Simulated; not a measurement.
# Sn4La4, r2SCAN: a self-consistent calculation at fixed positions

Program: an electronic-structure code (development build), plane waves with its own PAW datasets. The cell is a known structure type with other elements put in, at an estimated volume. It was generated, and needn't be a real material.

## Input

Lengths are in Å, energies in eV and positions fractional. Keys for the starting density, mixing and convergence are left out.

```yaml
crystal:
  lattice:
    - [4.741803, 0.0, 0.0]
    - [2.370902, -7.158989, 0.0]
    - [0.0, 0.0, -7.015456]
  atoms:
    - { symbol: Sn, position: [0.40206, 0.19588, 0.44428] }
    - { symbol: Sn, position: [0.59794, 0.80412, 0.94428] }
    - { symbol: Sn, position: [0.59794, 0.80412, 0.55572] }
    - { symbol: Sn, position: [0.40206, 0.19588, 0.05572] }
    - { symbol: La, position: [0.04827, 0.90346, 0.25] }
    - { symbol: La, position: [0.95173, 0.09654, 0.75] }
    - { symbol: La, position: [0.22565, 0.5487, 0.75] }
    - { symbol: La, position: [0.77435, 0.4513, 0.25] }
kpoints:
  mp_grid: { grid: [4, 3, 3], shift: [0.0, 0.0, 0.0] }
magnetization:
  spin_polarized: false
scf:
  occupations: { method: fermi_dirac, width: 0.096 }
  lower_state_search: "off"
hamiltonian:
  pseudopotentials: { kind: paw }
  xc: r2scan
basis:
  ecutwfc: 500
```

## Result

- Free energy: -49220.1456 eV per cell, -6152.5182 eV per atom (its zero depends on the PAW datasets)
- Energy extrapolated to zero smearing: -49220.0549 eV per cell
- Valence electrons: 100
- k-points at the start of the run: 14
- Spin: not polarised

Electrons near each atom are the smooth valence density's integral over a sphere (radii in Å: Sn 1.40, La 1.40). The spheres may overlap, only waves up to 11 Å⁻¹ are summed, and the values aren't ionic charges.

| Atom | Electrons |
|---|---|
| Sn 1 | 12.48 |
| Sn 2 | 12.48 |
| Sn 3 | 12.48 |
| Sn 4 | 12.48 |
| La 5 | 8.23 |
| La 6 | 8.23 |
| La 7 | 8.20 |
| La 8 | 8.20 |

Long-wave Fourier components of the smooth valence density, as its integral over the cell times exp(-iG·r), in electrons:

| h k l | d, Å | Re | Im |
|---|---|---|---|
| 0 1 0 | 7.159 | 14.4 | 0.00 |
| 0 1 1 | 5.011 | -10.7 | 0.00 |
| 0 1 -1 | 5.011 | 10.7 | 0.00 |
| 1 0 0 | 4.501 | -20.3 | 0.00 |
| 1 1 0 | 4.501 | -20.3 | 0.00 |
| 1 0 1 | 3.789 | -0.03 | 0.00 |
| 1 0 -1 | 3.789 | 0.03 | 0.00 |
| 1 1 1 | 3.789 | 0.03 | 0.00 |
| 1 1 -1 | 3.789 | -0.03 | 0.00 |
| 0 2 0 | 3.579 | -17.4 | 0.00 |
| 0 0 2 | 3.508 | 8.62 | 0.00 |
| 1 2 0 | 3.364 | 11.5 | 0.00 |
| 1 -1 0 | 3.364 | 11.5 | 0.00 |
| 0 2 1 | 3.188 | 5.87 | 0.00 |

This state isn't known to be the ground state.
